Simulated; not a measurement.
# CMg2, a composed functional: a self-consistent calculation at fixed positions

Program: an electronic-structure code (development build), plane waves with its own PAW datasets. The cell is a known structure type with other elements put in, then strained and with its atoms displaced. It was generated, and needn't be a real material.

## Input

Lengths are in Å, energies in eV and positions fractional. Keys for the starting density, mixing and convergence are left out.

```yaml
crystal:
  lattice:
    - [0.129891, 2.988589, 2.985162]
    - [3.03129, -0.004083, 3.119136]
    - [2.97666, 3.067934, 0.050547]
  atoms:
    - { symbol: C, position: [0.027817, 0.956846, 0.98382] }
    - { symbol: Mg, position: [0.243987, 0.24848, 0.246264] }
    - { symbol: Mg, position: [0.708499, 0.810498, 0.770651] }
kpoints:
  mp_grid: { grid: [4, 3, 3], shift: [0, 0, 0] }
magnetization:
  spin_polarized: false
scf:
  occupations: { method: cold, width: 0.1618 }
hamiltonian:
  pseudopotentials: { kind: paw }
  xc:
    exchange: pbe
    correlation: pbe
    exx: [{ coeff: 0.359, omega: 1.158 }, { coeff: 0.139 }]
basis:
  ecutwfc: 420
```

## Result

The hybrid ran on the mesh above. Its free energy and density were then corrected to a 5×5×5 mesh, by adding the change that a PBE run showed between the two meshes.

- Free energy: -4097.1054 eV per cell, -1365.7018 eV per atom (its zero depends on the PAW datasets)
- Valence electrons: 24
- k-points at the start of the run: 19
- Spin: not polarised

Electrons near each atom are the smooth valence density's integral over a sphere (radii in Å: C 1.06, Mg 1.40). The spheres may overlap, only waves up to 11 Å⁻¹ are summed, and the values aren't ionic charges.

| Atom | Electrons |
|---|---|
| C 1 | 3.39 |
| Mg 2 | 8.88 |
| Mg 3 | 8.94 |

Long-wave Fourier components of the smooth valence density, as its integral over the cell times exp(-iG·r), in electrons:

| h k l | d, Å | Re | Im |
|---|---|---|---|
| 0 1 0 | 3.534 | 5.68 | 0.25 |
| 1 1 1 | 3.530 | 0.46 | 0.81 |
| 0 0 1 | 3.448 | 3.95 | 0.23 |
| 1 0 0 | 3.329 | 1.03 | -0.74 |
| 1 0 1 | 3.029 | -11.7 | -1.55 |
| 1 1 0 | 3.022 | -11.7 | 0.74 |
| 0 1 1 | 2.934 | -11.0 | 4.05 |
| 1 2 1 | 2.174 | 12.1 | -2.51 |
| 0 1 -1 | 2.171 | 13.2 | -1.39 |
| 1 1 2 | 2.136 | 12.7 | -1.29 |
| 2 1 1 | 2.109 | 13.0 | 0.73 |
| 1 -1 0 | 2.080 | 11.6 | 3.22 |
| 1 0 -1 | 2.042 | 12.2 | 2.01 |
| 1 2 0 | 1.860 | -2.26 | 0.95 |

This state isn't known to be the ground state.
